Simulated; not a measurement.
# S4I4P4, PBE: a self-consistent calculation at fixed positions

Program: an electronic-structure code (development build), plane waves with its own PAW datasets. The cell is a known structure type with other elements put in, then strained and with its atoms displaced. It was generated, and needn't be a real material.

## Input

Lengths are in Å, energies in eV and positions fractional. Keys for the starting density, mixing and convergence are left out.

```yaml
crystal:
  lattice:
    - [8.33335, 0.007882, -0.025648]
    - [0.003735, 3.943469, -2.3e-05]
    - [-0.650298, -0.000642, 9.1964]
  atoms:
    - { symbol: S, position: [0.108746, 0.053797, 0.186121] }
    - { symbol: S, position: [0.407111, 0.536313, 0.320856] }
    - { symbol: S, position: [0.90558, 0.941574, 0.815404] }
    - { symbol: S, position: [0.592804, 0.475219, 0.679088] }
    - { symbol: I, position: [0.282505, 0.487116, 0.919495] }
    - { symbol: I, position: [0.242324, 0.011601, 0.582048] }
    - { symbol: I, position: [0.740568, 0.49142, 0.087094] }
    - { symbol: I, position: [0.786289, 0.055056, 0.421529] }
    - { symbol: P, position: [0.35132, 0.128577, 0.137447] }
    - { symbol: P, position: [0.166619, 0.644247, 0.364178] }
    - { symbol: P, position: [0.655727, 0.862527, 0.853459] }
    - { symbol: P, position: [0.859778, 0.384421, 0.643189] }
kpoints:
  mp_grid: { grid: [2, 5, 2], shift: [0.5, 0.0, 0.0] }
magnetization:
  spin_polarized: false
scf:
  occupations: { method: cold, width: 0.0265 }
  lower_state_search: "off"
hamiltonian:
  pseudopotentials: { kind: paw }
  xc: pbe
total_charge: -1
basis:
  ecutwfc: 420
```

## Result

- Free energy: -36674.3816 eV per cell, -3056.1985 eV per atom (its zero depends on the PAW datasets)
- Energy extrapolated to zero smearing: -36674.3816 eV per cell
- Valence electrons: 113
- k-points at the start of the run: 10
- Spin: not polarised

Electrons near each atom are the smooth valence density's integral over a sphere (radii in Å: S 1.32, I 1.40, P 1.39). The spheres may overlap, only waves up to 11 Å⁻¹ are summed, and the values aren't ionic charges.

| Atom | Electrons |
|---|---|
| S 1 | 5.41 |
| S 2 | 5.41 |
| S 3 | 5.37 |
| S 4 | 5.31 |
| I 5 | 15.14 |
| I 6 | 15.14 |
| I 7 | 15.12 |
| I 8 | 15.16 |
| P 9 | 4.58 |
| P 10 | 4.60 |
| P 11 | 4.52 |
| P 12 | 4.43 |

Long-wave Fourier components of the smooth valence density, as its integral over the cell times exp(-iG·r), in electrons:

| h k l | d, Å | Re | Im |
|---|---|---|---|
| 0 0 1 | 9.194 | -0.83 | -0.01 |
| 1 0 0 | 8.311 | -0.23 | -0.74 |
| 1 0 -1 | 6.404 | -14.6 | 1.80 |
| 1 0 1 | 5.951 | 3.05 | -1.20 |
| 0 0 2 | 4.597 | 14.0 | -0.86 |
| 2 0 0 | 4.155 | -46.4 | 8.03 |
| 1 0 -2 | 4.154 | -0.56 | -0.97 |
| 0 1 0 | 3.943 | -1.09 | -5.90 |
| 1 0 2 | 3.903 | 0.71 | -0.29 |
| 2 0 -1 | 3.896 | -0.07 | -1.76 |
| 2 0 1 | 3.686 | -0.42 | 0.33 |
| 0 1 -1 | 3.624 | -28.0 | 1.89 |
| 0 1 1 | 3.624 | -32.8 | 3.16 |
| 1 1 0 | 3.565 | 14.7 | -2.41 |

This state isn't known to be the ground state.
